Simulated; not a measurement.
# LaF4, PBE: a self-consistent calculation at fixed positions

Program: an electronic-structure code (development build), plane waves with its own PAW datasets. The system is an isolated atom, molecule or cluster in a periodic box.

## Input

Lengths are in Å, energies in eV and positions fractional. Keys for the starting density, mixing and convergence are left out.

```yaml
crystal:
  lattice:
    - [17.075918, 0.0, 0.0]
    - [0.0, 16.982339, 0.0]
    - [0.0, 0.0, 12.239197]
  atoms:
    - { symbol: La, position: [0.503946032, 0.498334059, 0.503356647] }
    - { symbol: F, position: [0.459502249, 0.343701703, 0.476898867] }
    - { symbol: F, position: [0.658181843, 0.453268498, 0.502935232] }
    - { symbol: F, position: [0.540796483, 0.656298297, 0.523101133] }
    - { symbol: F, position: [0.341818157, 0.539080355, 0.48775271] }
kpoints:
  mp_grid: { grid: [1, 1, 1], shift: [0.0, 0.0, 0.0] }
magnetization:
  spin_polarized: true
scf:
  occupations: { method: fermi_dirac }
hamiltonian:
  pseudopotentials: { kind: paw }
  xc: pbe
basis:
  ecutwfc: 420
```

## Result

- Free energy: -9481.3288 eV per cell, -1896.2658 eV per atom (its zero depends on the PAW datasets)
- Energy extrapolated to zero smearing: -9481.1970 eV per cell
- Valence electrons: 39
- k-points at the start of the run: 1
- Spin: collinear
- Total spin moment of the cell: about 1.0 μB

Electrons near each atom are the smooth valence density's integral over a sphere (radii in Å: La 1.40, F 0.96). The spheres may overlap, only waves up to 11 Å⁻¹ are summed, and the values aren't ionic charges. The spin moments are the program's own, from other spheres that don't overlap.

| Atom | Electrons | Spin moment, μB |
|---|---|---|
| La 1 | 7.84 | -0.03 |
| F 2 | 6.50 | 0.24 |
| F 3 | 6.51 | 0.22 |
| F 4 | 6.50 | 0.23 |
| F 5 | 6.48 | 0.32 |

Long-wave Fourier components of the smooth valence density, as its integral over the cell times exp(-iG·r), in electrons:

| h k l | d, Å | Re | Im |
|---|---|---|---|
| 1 0 0 | 17.076 | -31.3 | 0.26 |
| 0 1 0 | 16.982 | -31.4 | -0.44 |
| 0 0 1 | 12.239 | -37.8 | -0.24 |
| 1 1 0 | 12.041 | 24.4 | 0.11 |
| 1 -1 0 | 12.041 | 24.0 | -0.45 |
| 1 0 1 | 9.948 | 29.1 | -0.22 |
| 1 0 -1 | 9.948 | 31.4 | -0.32 |
| 0 1 1 | 9.929 | 28.8 | 0.67 |
| 0 1 -1 | 9.929 | 31.9 | 0.20 |
| 1 1 1 | 8.584 | -21.2 | -0.23 |
| 1 1 -1 | 8.584 | -26.1 | 0.03 |
| 1 -1 1 | 8.584 | -24.0 | 0.48 |
| 1 -1 -1 | 8.584 | -22.5 | 0.42 |
| 2 0 0 | 8.538 | 15.0 | -0.47 |

This state isn't known to be the ground state.
